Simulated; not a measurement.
# Sc2Si4, a composed functional: a self-consistent calculation at fixed positions

Program: an electronic-structure code (development build), plane waves with its own PAW datasets. The cell is strained, with displaced atoms. It was generated, and needn't be a real material.

## Input

Lengths are in Å, energies in eV and positions fractional. Keys for the starting density, mixing and convergence are left out.

```yaml
crystal:
  lattice:
    - [5.416773, 3.172416, -0.001582]
    - [-1.72635, 3.035167, -0.004855]
    - [0.001733, -0.004937, 3.781862]
  atoms:
    - { symbol: Sc, position: [0.994446, 0.000183, 0.005371] }
    - { symbol: Sc, position: [0.504965, 0.512247, 0.011082] }
    - { symbol: Si, position: [0.169046, 0.510989, 0.507738] }
    - { symbol: Si, position: [0.653665, 0.022702, 0.486508] }
    - { symbol: Si, position: [0.329247, 0.996916, 0.513463] }
    - { symbol: Si, position: [0.838538, 0.507454, 0.498857] }
kpoints:
  mp_grid: { grid: [3, 5, 5], shift: [0.0, 0.0, 0.5] }
magnetization:
  spin_polarized: false
scf:
  occupations: { method: fermi_dirac }
  lower_state_search: "off"
hamiltonian:
  pseudopotentials: { kind: paw }
  xc:
    exchange: { pbe: { weight: 1.0, kappa: 1.099, mu: 0.2519 } }
    correlation: lda
basis:
  ecutwfc: 420
```

## Result

- Free energy: -6964.9069 eV per cell, -1160.8178 eV per atom (its zero depends on the PAW datasets)
- Energy extrapolated to zero smearing: -6964.8601 eV per cell
- Valence electrons: 38
- k-points at the start of the run: 38
- Spin: not polarised

Electrons near each atom are the smooth valence density's integral over a sphere (radii in Å: Sc 1.40, Si 1.40). The spheres may overlap, only waves up to 11 Å⁻¹ are summed, and the values aren't ionic charges.

| Atom | Electrons |
|---|---|
| Sc 1 | 9.89 |
| Sc 2 | 9.91 |
| Si 3 | 4.62 |
| Si 4 | 4.52 |
| Si 5 | 4.65 |
| Si 6 | 4.49 |

Long-wave Fourier components of the smooth valence density, as its integral over the cell times exp(-iG·r), in electrons:

| h k l | d, Å | Re | Im |
|---|---|---|---|
| 1 0 0 | 6.277 | -0.10 | 0.39 |
| 0 0 1 | 3.782 | 7.59 | -0.72 |
| 0 1 0 | 3.491 | 0.01 | 0.55 |
| 1 0 -1 | 3.240 | -0.26 | 0.30 |
| 1 0 1 | 3.239 | 0.37 | 0.89 |
| 2 0 0 | 3.138 | 10.8 | -0.02 |
| 1 1 0 | 3.068 | 10.6 | -0.37 |
| 1 -1 0 | 3.035 | 10.2 | 0.31 |
| 0 1 -1 | 2.569 | 0.02 | 0.25 |
| 0 1 1 | 2.562 | 0.04 | 0.60 |
| 2 0 -1 | 2.416 | 11.4 | 0.63 |
| 2 0 1 | 2.415 | 11.3 | -0.50 |
| 1 1 -1 | 2.386 | 11.1 | 0.12 |
| 1 1 1 | 2.379 | 11.1 | -0.95 |

This state isn't known to be the ground state.
